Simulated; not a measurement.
# Sm2GeO4, PBE +U: a self-consistent calculation at fixed positions

Program: an electronic-structure code (development build), plane waves with its own PAW datasets. The cell is a known structure type with other elements put in, at an estimated volume. It was generated, and needn't be a real material.

## Input

Lengths are in Å, energies in eV and positions fractional. Keys for the starting density, mixing and convergence are left out.

```yaml
crystal:
  lattice:
    - [0.0, 3.86952041, 0.0]
    - [3.86952041, 0.0, 0.0]
    - [1.9347602, 1.9347602, -6.34857241]
  atoms:
    - { symbol: Sm, position: [0.3538, 0.3538, 0.2924], spin: 5.0 }
    - { symbol: Sm, position: [0.6462, 0.6462, 0.7076], spin: 5.0 }
    - { symbol: Ge, position: [0.0, 0.0, 0.0] }
    - { symbol: O, position: [0.5, 0.0, 0.0] }
    - { symbol: O, position: [0.0, 0.5, 0.0] }
    - { symbol: O, position: [0.163, 0.163, 0.674] }
    - { symbol: O, position: [0.837, 0.837, 0.326] }
kpoints:
  mp_grid: { grid: [5, 5, 3], shift: [0.5, 0.5, 0.0] }
magnetization:
  spin_polarized: true
scf:
  occupations: { method: fermi_dirac }
  lower_state_search: "off"
hamiltonian:
  pseudopotentials: { kind: paw }
  xc: pbe
  hubbard:
    projectors: all-electron-ortho-atomic
    sites: [{ l: f, u_eff: 2.3, site: 0 }, { l: f, u_eff: 2.3, site: 1 }]
    double_counting: amf
basis:
  ecutwfc: 420
```

## Result

- Free energy: -23062.2865 eV per cell, -3294.6124 eV per atom (its zero depends on the PAW datasets)
- Energy extrapolated to zero smearing: -23062.2217 eV per cell
- Valence electrons: 70
- k-points at the start of the run: 38 (the crystal's symmetry wasn't imposed)
- Spin: collinear
- Total spin moment of the cell: about 11.6 μB

Electrons near each atom are the smooth valence density's integral over a sphere (radii in Å: Sm 1.40, Ge 1.40, O 0.95). The spheres may overlap, only waves up to 11 Å⁻¹ are summed, and the values aren't ionic charges. The spin moments are the program's own, from other spheres that don't overlap.

| Atom | Electrons | Spin moment, μB |
|---|---|---|
| Sm 1 | 13.75 | 5.49 |
| Sm 2 | 13.75 | 5.49 |
| Ge 3 | 13.88 | 0.01 |
| O 4 | 5.75 | -0.01 |
| O 5 | 5.75 | -0.01 |
| O 6 | 5.64 | -0.03 |
| O 7 | 5.64 | -0.03 |

Long-wave Fourier components of the smooth valence density, as its integral over the cell times exp(-iG·r), in electrons:

| h k l | d, Å | Re | Im |
|---|---|---|---|
| 0 0 1 | 6.349 | 11.5 | 0.00 |
| 0 1 0 | 3.701 | 3.11 | 0.00 |
| 1 0 0 | 3.701 | 3.11 | 0.00 |
| 0 1 1 | 3.701 | 3.11 | 0.00 |
| 1 0 1 | 3.701 | 3.11 | 0.00 |
| 0 0 2 | 3.174 | -2.29 | 0.00 |
| 0 1 -1 | 2.856 | 16.0 | 0.01 |
| 1 0 -1 | 2.856 | 16.0 | -0.01 |
| 0 1 2 | 2.856 | 16.0 | -0.01 |
| 1 0 2 | 2.856 | 16.0 | 0.01 |
| 1 1 1 | 2.736 | 25.2 | 0.00 |
| 1 -1 0 | 2.736 | 25.2 | 0.00 |
| 1 1 0 | 2.513 | -6.80 | 0.00 |
| 1 -1 1 | 2.513 | -6.80 | 0.00 |

This state isn't known to be the ground state. An open f shell has many self-consistent states, and a run often ends in a higher one.
